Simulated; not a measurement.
# Os8Br4, a composed functional: a self-consistent calculation at fixed positions

Program: an electronic-structure code (development build), plane waves with its own PAW datasets. The cell is a slab in vacuum. It was generated, and needn't be a real material.

## Input

Lengths are in Å, energies in eV and positions fractional. Keys for the starting density, mixing and convergence are left out.

```yaml
crystal:
  lattice:
    - [6.163977, 0.0, 0.0]
    - [0.090825, 9.873255, 0.0]
    - [0.0, 0.0, 21.09798923]
  atoms:
    - { symbol: Os, position: [0.443132, 0.252731, 0.45810923] }
    - { symbol: Os, position: [0.477521, 0.794462, 0.54658302] }
    - { symbol: Os, position: [0.707759, 0.280241, 0.59711801] }
    - { symbol: Os, position: [0.992407, 0.770357, 0.5477319] }
    - { symbol: Os, position: [0.017347, 0.265883, 0.46063052] }
    - { symbol: Os, position: [0.745299, 0.760114, 0.402882] }
    - { symbol: Br, position: [0.245754, 0.08499, 0.56502454] }
    - { symbol: Br, position: [0.274773, 0.58275, 0.40355738] }
    - { symbol: Br, position: [0.283802, 0.433046, 0.58292889] }
    - { symbol: Br, position: [0.261856, 0.954008, 0.41568189] }
    - { symbol: Os, position: [0.729824, 0.012062, 0.51230417] }
    - { symbol: Os, position: [0.764106, 0.536344, 0.49629078] }
kpoints:
  mp_grid: { grid: [3, 2, 1], shift: [0.0, 0.0, 0.0] }
magnetization:
  spin_polarized: false
scf:
  occupations: { method: fermi_dirac }
  lower_state_search: "off"
hamiltonian:
  pseudopotentials: { kind: paw }
  xc: { exchange: r2scan, correlation: pbe }
efield:
  axis: 3
  dipole_correction: true
  amplitude: -0.175
basis:
  ecutwfc: 500
```

## Result

- Free energy: -102286.6938 eV per cell, -8523.8911 eV per atom (its zero depends on the PAW datasets)
- Energy extrapolated to zero smearing: -102286.1442 eV per cell
- Valence electrons: 156
- k-points at the start of the run: 4
- Spin: not polarised

Electrons near each atom are the smooth valence density's integral over a sphere (radii in Å: Os 1.40, Br 1.40). The spheres may overlap, only waves up to 11 Å⁻¹ are summed, and the values aren't ionic charges.

| Atom | Electrons |
|---|---|
| Os 1 | 14.16 |
| Os 2 | 14.15 |
| Os 3 | 14.11 |
| Os 4 | 14.14 |
| Os 5 | 14.17 |
| Os 6 | 14.06 |
| Br 7 | 5.91 |
| Br 8 | 5.89 |
| Br 9 | 5.92 |
| Br 10 | 5.90 |
| Os 11 | 14.14 |
| Os 12 | 14.07 |

Long-wave Fourier components of the smooth valence density, as its integral over the cell times exp(-iG·r), in electrons:

| h k l | d, Å | Re | Im |
|---|---|---|---|
| 0 0 1 | 21.098 | -142 | 0.92 |
| 0 0 2 | 10.549 | 106 | -2.42 |
| 0 1 0 | 9.873 | 2.96 | 1.05 |
| 0 1 1 | 8.943 | 2.74 | 0.36 |
| 0 1 -1 | 8.943 | -9.73 | -1.39 |
| 0 1 2 | 7.208 | -1.34 | -3.19 |
| 0 1 -2 | 7.208 | 10.6 | 1.54 |
| 0 0 3 | 7.033 | -59.8 | 4.54 |
| 1 0 0 | 6.164 | -5.96 | 23.9 |
| 1 0 1 | 5.916 | 1.92 | -23.9 |
| 1 0 -1 | 5.916 | 7.67 | -20.6 |
| 0 1 3 | 5.728 | -8.80 | 7.07 |
| 0 1 -3 | 5.728 | -1.86 | -2.40 |
| 1 0 2 | 5.322 | 2.83 | 20.8 |

This state isn't known to be the ground state.
